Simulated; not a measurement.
# Na2Au2O4, PBE: a self-consistent calculation at fixed positions

Program: an electronic-structure code (development build), plane waves with its own PAW datasets. The cell is strained, with displaced atoms. It was generated, and needn't be a real material.

## Input

Lengths are in Å, energies in eV and positions fractional. Keys for the starting density, mixing and convergence are left out.

```yaml
crystal:
  lattice:
    - [3.927706, -0.057514, -0.032414]
    - [2.047808, -5.580367, -0.030772]
    - [0.047303, -0.014561, -5.945779]
  atoms:
    - { symbol: Na, position: [0.294347, 0.382117, 0.74275] }
    - { symbol: Na, position: [0.681889, 0.622287, 0.23863] }
    - { symbol: Au, position: [0.004601, 0.020384, 0.749213] }
    - { symbol: Au, position: [0.032266, 0.964197, 0.255735] }
    - { symbol: O, position: [0.109823, 0.750725, 0.98368] }
    - { symbol: O, position: [0.861674, 0.231089, 0.516384] }
    - { symbol: O, position: [0.901087, 0.227909, 0.005113] }
    - { symbol: O, position: [0.090988, 0.758706, 0.49137] }
kpoints:
  mp_grid: { grid: [5, 3, 3], shift: [0.0, 0.5, 0.0] }
magnetization:
  spin_polarized: false
scf:
  occupations: { method: fermi_dirac }
  lower_state_search: "off"
hamiltonian:
  pseudopotentials: { kind: paw }
  xc: pbe
basis:
  ecutwfc: 420
```

## Result

- Free energy: -31535.5055 eV per cell, -3941.9382 eV per atom (its zero depends on the PAW datasets)
- Energy extrapolated to zero smearing: -31535.5049 eV per cell
- Valence electrons: 80
- k-points at the start of the run: 23
- Spin: not polarised

Electrons near each atom are the smooth valence density's integral over a sphere (radii in Å: Na 1.40, Au 1.40, O 0.95). The spheres may overlap, only waves up to 11 Å⁻¹ are summed, and the values aren't ionic charges.

| Atom | Electrons |
|---|---|
| Na 1 | 8.29 |
| Na 2 | 8.31 |
| Au 3 | 18.57 |
| Au 4 | 18.41 |
| O 5 | 5.61 |
| O 6 | 5.71 |
| O 7 | 5.65 |
| O 8 | 5.73 |

Long-wave Fourier components of the smooth valence density, as its integral over the cell times exp(-iG·r), in electrons:

| h k l | d, Å | Re | Im |
|---|---|---|---|
| 0 0 1 | 5.945 | -0.43 | 0.70 |
| 0 1 0 | 5.550 | 21.9 | 1.79 |
| 0 1 1 | 4.066 | 14.3 | 0.58 |
| 0 1 -1 | 4.047 | -16.0 | 0.33 |
| 1 1 0 | 3.736 | 34.9 | -0.65 |
| 1 0 0 | 3.667 | 36.6 | -2.64 |
| 1 1 1 | 3.188 | -11.3 | -2.24 |
| 1 0 1 | 3.140 | 10.3 | 1.12 |
| 1 1 -1 | 3.140 | 9.37 | -1.27 |
| 1 0 -1 | 3.103 | -10.6 | -1.91 |
| 0 0 2 | 2.973 | -18.5 | -0.66 |
| 0 2 0 | 2.775 | 4.27 | 0.29 |
| 1 2 0 | 2.733 | 21.2 | -1.51 |
| 1 -1 0 | 2.654 | 21.5 | -2.32 |

This state isn't known to be the ground state.
